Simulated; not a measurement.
# Fe2O6Bi2, PBE: a self-consistent calculation at fixed positions

Program: an electronic-structure code (development build), plane waves with its own PAW datasets. The cell matches entry 1531017 of the Crystallography Open Database, at 1.008 times its volume per atom.

## Input

Lengths are in Å, energies in eV and positions fractional. Keys for the starting density, mixing and convergence are left out.

```yaml
crystal:
  lattice:
    - [3.99047601, 3.96271027, 0.0]
    - [3.93514507, -3.96271027, 0.0]
    - [0.02766547, 0.02747495, 3.96262002]
  atoms:
    - { symbol: Fe, position: [0.0, 0.5, 0.5] }
    - { symbol: Fe, position: [0.5, 0.0, 0.5] }
    - { symbol: O, position: [0.25, 0.75, 0.5] }
    - { symbol: O, position: [0.75, 0.25, 0.5] }
    - { symbol: O, position: [0.25, 0.25, 0.5] }
    - { symbol: O, position: [0.75, 0.75, 0.5] }
    - { symbol: O, position: [0.0, 0.5, 0.0] }
    - { symbol: O, position: [0.5, 0.0, 0.0] }
    - { symbol: Bi, position: [0.0, 0.0, 0.0] }
    - { symbol: Bi, position: [0.5, 0.5, 0.0] }
kpoints:
  mp_grid: { grid: [3, 3, 5], shift: [0.0, 0.5, 0.5] }
magnetization:
  spin_polarized: true
scf:
  occupations: { method: fermi_dirac }
hamiltonian:
  pseudopotentials: { kind: paw }
  xc: pbe
basis:
  ecutwfc: 420
```

## Result

- Free energy: -37153.9855 eV per cell, -3715.3985 eV per atom (its zero depends on the PAW datasets)
- Energy extrapolated to zero smearing: -37153.8834 eV per cell
- Valence electrons: 98
- k-points at the start of the run: 16
- Spin: collinear
- Total spin moment of the cell: about 6.5 μB

Electrons near each atom are the smooth valence density's integral over a sphere (radii in Å: Fe 1.40, O 0.95, Bi 1.40). The spheres may overlap, only waves up to 11 Å⁻¹ are summed, and the values aren't ionic charges. The spin moments are the program's own, from other spheres that don't overlap.

| Atom | Electrons | Spin moment, μB |
|---|---|---|
| Fe 1 | 16.22 | 2.74 |
| Fe 2 | 16.22 | 2.74 |
| O 3 | 5.60 | 0.08 |
| O 4 | 5.60 | 0.08 |
| O 5 | 5.60 | 0.08 |
| O 6 | 5.60 | 0.08 |
| O 7 | 5.60 | 0.08 |
| O 8 | 5.60 | 0.08 |
| Bi 9 | 12.34 | 0.00 |
| Bi 10 | 12.34 | 0.00 |

Long-wave Fourier components of the smooth valence density, as its integral over the cell times exp(-iG·r), in electrons:

| h k l | d, Å | Re | Im |
|---|---|---|---|
| 0 0 1 | 3.963 | -16.1 | 0.00 |
| 1 1 0 | 3.963 | -16.1 | 0.00 |
| 1 -1 0 | 3.963 | -16.1 | 0.00 |
| 1 1 1 | 2.812 | 27.6 | 0.00 |
| 1 -1 1 | 2.812 | 27.6 | 0.00 |
| 2 0 0 | 2.812 | 27.6 | 0.00 |
| 1 1 -1 | 2.792 | 27.5 | 0.00 |
| 1 -1 -1 | 2.792 | 27.5 | 0.00 |
| 0 2 0 | 2.792 | 27.5 | 0.00 |
| 2 0 1 | 2.304 | 13.7 | 0.00 |
| 0 2 1 | 2.283 | 13.5 | 0.00 |
| 0 2 -1 | 2.283 | 13.5 | 0.00 |
| 2 0 -1 | 2.283 | 13.5 | 0.00 |
| 0 0 2 | 1.981 | 43.0 | 0.00 |

This state isn't known to be the ground state.
